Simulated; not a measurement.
# F3Hf2, r2SCAN: a self-consistent calculation at fixed positions

Program: an electronic-structure code (development build), plane waves with its own PAW datasets. The cell is a known structure type with other elements put in, at an estimated volume. It was generated, and needn't be a real material.

## Input

Lengths are in Å, energies in eV and positions fractional. Keys for the starting density, mixing and convergence are left out.

```yaml
crystal:
  lattice:
    - [3.763871, 0.0, 0.0]
    - [-1.881936, 3.259611, 0.0]
    - [0.0, 0.0, 5.838901]
  atoms:
    - { symbol: F, position: [0.3333, 0.6667, 0.63] }
    - { symbol: F, position: [0.6667, 0.3333, 0.37] }
    - { symbol: F, position: [0.0, 0.0, 0.0] }
    - { symbol: Hf, position: [0.3333, 0.6667, 0.235] }
    - { symbol: Hf, position: [0.6667, 0.3333, 0.765] }
kpoints:
  mp_grid: { grid: [6, 6, 3], shift: [0.0, 0.0, 0.5] }
magnetization:
  spin_polarized: false
scf:
  occupations: { method: methfessel_paxton, width: 0.2 }
  lower_state_search: "off"
hamiltonian:
  pseudopotentials: { kind: paw }
  xc: r2scan
basis:
  ecutwfc: 500
```

## Result

- Free energy: -33895.1371 eV per cell, -6779.0274 eV per atom (its zero depends on the PAW datasets)
- Energy extrapolated to zero smearing: -33895.1377 eV per cell
- Valence electrons: 73
- k-points at the start of the run: 34
- Spin: not polarised

Electrons near each atom are the smooth valence density's integral over a sphere (radii in Å: F 0.96, Hf 1.40). The spheres may overlap, only waves up to 11 Å⁻¹ are summed, and the values aren't ionic charges.

| Atom | Electrons |
|---|---|
| F 1 | 6.79 |
| F 2 | 6.79 |
| F 3 | 6.71 |
| Hf 4 | 23.76 |
| Hf 5 | 23.76 |

Long-wave Fourier components of the smooth valence density, as its integral over the cell times exp(-iG·r), in electrons:

| h k l | d, Å | Re | Im |
|---|---|---|---|
| 0 0 1 | 5.839 | 2.02 | 0.00 |
| 0 1 0 | 3.260 | -18.2 | 0.00 |
| 1 0 0 | 3.260 | -18.2 | 0.00 |
| 1 -1 0 | 3.260 | -18.3 | 0.00 |
| 0 0 2 | 2.920 | -28.4 | 0.00 |
| 0 1 1 | 2.846 | 29.3 | 0.00 |
| 0 1 -1 | 2.846 | -15.1 | 0.00 |
| 1 0 1 | 2.846 | -15.1 | 0.00 |
| 1 0 -1 | 2.846 | 29.3 | 0.00 |
| 1 -1 1 | 2.846 | 29.3 | 0.00 |
| 1 -1 -1 | 2.846 | -15.1 | 0.00 |
| 0 1 2 | 2.175 | 29.5 | 0.00 |
| 0 1 -2 | 2.175 | 5.97 | 0.00 |
| 1 0 2 | 2.175 | 5.97 | 0.00 |

This state isn't known to be the ground state.
